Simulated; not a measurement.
# HgCu2I4, r2SCANh: a self-consistent calculation at fixed positions

Program: an electronic-structure code (development build), plane waves with its own PAW datasets. The cell matches entry 1010460 of the Crystallography Open Database, at 0.992 times its volume per atom.

## Input

Lengths are in Å, energies in eV and positions fractional. Keys for the starting density, mixing and convergence are left out.

```yaml
crystal:
  lattice:
    - [6.06329, 0.0, 0.0]
    - [0.0, 6.06329, 0.0]
    - [0.0, 0.0, 6.118139]
  atoms:
    - { symbol: Hg, position: [0.0, 0.0, 0.0] }
    - { symbol: Cu, position: [0.0, 0.5, 0.5] }
    - { symbol: Cu, position: [0.5, 0.0, 0.5] }
    - { symbol: I, position: [0.255, 0.255, 0.275] }
    - { symbol: I, position: [0.255, 0.745, 0.725] }
    - { symbol: I, position: [0.745, 0.745, 0.275] }
    - { symbol: I, position: [0.745, 0.255, 0.725] }
kpoints:
  mp_grid: { grid: [2, 2, 2], shift: [0, 0, 0] }
magnetization:
  spin_polarized: false
scf:
  occupations: { method: gaussian, width: 0.0356 }
hamiltonian:
  pseudopotentials: { kind: paw }
  xc: r2scanh
basis:
  ecutwfc: 500
```

## Result

The hybrid ran on the mesh above. Its free energy and density were then corrected to a 3×3×3 mesh, by adding the change that an r2SCAN run showed between the two meshes.

- Free energy: -57201.7104 eV per cell, -8171.6729 eV per atom (its zero depends on the PAW datasets)
- Valence electrons: 126
- k-points at the start of the run: 6
- Spin: not polarised

Electrons near each atom are the smooth valence density's integral over a sphere (radii in Å: Hg 1.40, Cu 1.40, I 1.40). The spheres may overlap, only waves up to 11 Å⁻¹ are summed, and the values aren't ionic charges.

| Atom | Electrons |
|---|---|
| Hg 1 | 18.60 |
| Cu 2 | 18.58 |
| Cu 3 | 18.58 |
| I 4 | 15.21 |
| I 5 | 15.21 |
| I 6 | 15.21 |
| I 7 | 15.21 |

Long-wave Fourier components of the smooth valence density, as the integral over the cell of the density times exp(-iG·r), in electrons:

| h k l | d, Å | Re | Im |
|---|---|---|---|
| 0 0 1 | 6.118 | -26.9 | 0.00 |
| 0 1 0 | 6.063 | 15.7 | 0.00 |
| 1 0 0 | 6.063 | 15.7 | 0.00 |
| 0 1 1 | 4.307 | 15.7 | 0.00 |
| 0 1 -1 | 4.307 | 15.7 | 0.00 |
| 1 0 1 | 4.307 | 15.7 | 0.00 |
| 1 0 -1 | 4.307 | 15.7 | 0.00 |
| 1 1 0 | 4.287 | -17.3 | 0.00 |
| 1 -1 0 | 4.287 | -17.3 | 0.00 |
| 1 1 1 | 3.511 | 45.1 | 45.1 |
| 1 1 -1 | 3.511 | 45.1 | -45.1 |
| 1 -1 1 | 3.511 | 45.1 | -45.1 |
| 1 -1 -1 | 3.511 | 45.1 | 45.1 |
| 0 0 2 | 3.059 | 3.13 | 0.00 |

This state isn't known to be the ground state.
